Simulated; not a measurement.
# Te4Cl4Cu11OsS12, r2SCAN: a self-consistent calculation at fixed positions

Program: an electronic-structure code (development build), plane waves with its own PAW datasets. The cell is a crystal's, with a point defect. It was generated, and needn't be a real material. It carries a charge of +1 e.

## Input

Lengths are in Å, energies in eV and positions fractional. Keys for the starting density, mixing and convergence are left out.

```yaml
crystal:
  lattice:
    - [7.094633, 4.188327, 6.908351]
    - [-6.961937, 4.0967, 6.823655]
    - [-0.006502, -4.134737, 3.428236]
  atoms:
    - { symbol: Te, position: [0.107387, 0.116891, 0.255204] }
    - { symbol: Te, position: [0.138082, 0.608458, 0.244184] }
    - { symbol: Te, position: [0.633254, 0.115941, 0.238423] }
    - { symbol: Te, position: [0.620718, 0.636291, 0.245226] }
    - { symbol: Cl, position: [0.292353, 0.280278, 0.589693] }
    - { symbol: Cl, position: [0.292557, 0.787208, 0.567787] }
    - { symbol: Cl, position: [0.77694, 0.276288, 0.61076] }
    - { symbol: Cl, position: [0.791619, 0.787708, 0.573314] }
    - { symbol: Cu, position: [0.376353, 0.089188, 0.739127] }
    - { symbol: Cu, position: [0.390755, 0.605078, 0.745572] }
    - { symbol: Cu, position: [0.869053, 0.129399, 0.756437] }
    - { symbol: Cu, position: [0.890008, 0.603674, 0.760322] }
    - { symbol: Cu, position: [0.38307, 0.372427, 0.221241] }
    - { symbol: Cu, position: [0.401032, 0.881353, 0.171424] }
    - { symbol: Cu, position: [0.898736, 0.375692, 0.178576] }
    - { symbol: Cu, position: [0.86829, 0.887294, 0.224385] }
    - { symbol: Cu, position: [0.118777, 0.373459, 0.772053] }
    - { symbol: Os, position: [0.117928, 0.881285, 0.768451] }
    - { symbol: Cu, position: [0.609528, 0.369474, 0.781142] }
    - { symbol: Cu, position: [0.610628, 0.88883, 0.7445] }
    - { symbol: S, position: [0.491222, 0.231072, 0.993611] }
    - { symbol: S, position: [0.495056, 0.733629, 0.988292] }
    - { symbol: S, position: [0.9959, 0.218677, 0.952086] }
    - { symbol: S, position: [0.994269, 0.729877, 0.9904] }
    - { symbol: S, position: [0.48765, 0.488619, 0.434266] }
    - { symbol: S, position: [0.486896, 0.977386, 0.45557] }
    - { symbol: S, position: [0.970982, 0.473309, 0.486803] }
    - { symbol: S, position: [0.992113, 0.983235, 0.423839] }
    - { symbol: S, position: [0.221202, 0.48889, 0.004695] }
    - { symbol: S, position: [0.231785, 0.996405, 0.985467] }
    - { symbol: S, position: [0.729278, 0.489175, 0.003316] }
    - { symbol: S, position: [0.73767, 0.986001, 0.959726] }
kpoints:
  mp_grid: { grid: [2, 2, 4], shift: [0.0, 0.0, 0.0] }
magnetization:
  spin_polarized: false
scf:
  occupations: { method: fermi_dirac }
  lower_state_search: "off"
hamiltonian:
  pseudopotentials: { kind: paw }
  xc: r2scan
total_charge: 1
basis:
  ecutwfc: 500
```

## Result

- Free energy: -127532.4726 eV per cell, -3985.3898 eV per atom (its zero depends on the PAW datasets)
- Energy extrapolated to zero smearing: -127532.3474 eV per cell
- Valence electrons: 388
- k-points at the start of the run: 12
- Spin: not polarised

Electrons near each atom are the smooth valence density's integral over a sphere (radii in Å: Te 1.40, Cl 1.28, Cu 1.40, Os 1.40, S 1.32). The spheres may overlap, only waves up to 11 Å⁻¹ are summed, and the values aren't ionic charges.

| Atom | Electrons |
|---|---|
| Te 1 | 14.67 |
| Te 2 | 14.56 |
| Te 3 | 14.27 |
| Te 4 | 14.45 |
| Cl 5 | 6.42 |
| Cl 6 | 6.44 |
| Cl 7 | 6.76 |
| Cl 8 | 6.42 |
| Cu 9 | 18.87 |
| Cu 10 | 18.57 |
| Cu 11 | 19.34 |
| Cu 12 | 18.75 |
| Cu 13 | 18.86 |
| Cu 14 | 18.97 |
| Cu 15 | 18.66 |
| Cu 16 | 18.96 |
| Cu 17 | 18.78 |
| Os 18 | 14.89 |
| Cu 19 | 18.83 |
| Cu 20 | 18.83 |
| S 21 | 5.63 |
| S 22 | 5.89 |
| S 23 | 5.72 |
| S 24 | 5.56 |
| S 25 | 5.53 |
| S 26 | 5.60 |
| S 27 | 5.44 |
| S 28 | 5.81 |
| S 29 | 5.95 |
| S 30 | 5.77 |
| S 31 | 5.56 |
| S 32 | 5.66 |

Long-wave Fourier components of the smooth valence density, as the integral over the cell of the density times exp(-iG·r), in electrons:

| h k l | d, Å | Re | Im |
|---|---|---|---|
| 1 0 0 | 10.610 | -5.50 | 4.05 |
| 0 1 0 | 10.429 | 2.43 | -6.48 |
| 1 1 0 | 7.929 | -6.89 | -2.46 |
| 1 -1 0 | 7.027 | -5.71 | 15.5 |
| 0 0 1 | 5.311 | 29.5 | 25.9 |
| 2 0 0 | 5.305 | 24.3 | 30.6 |
| 0 2 0 | 5.214 | 22.8 | 26.6 |
| 2 1 0 | 4.976 | -7.68 | 3.05 |
| 1 0 1 | 4.943 | 0.27 | -1.09 |
| 0 1 1 | 4.940 | 2.86 | -6.51 |
| 1 2 0 | 4.919 | -2.23 | -13.1 |
| 1 1 1 | 4.752 | 7.48 | -9.55 |
| 1 0 -1 | 4.577 | 3.74 | 4.87 |
| 0 1 -1 | 4.550 | -11.0 | -0.63 |

This state isn't known to be the ground state.
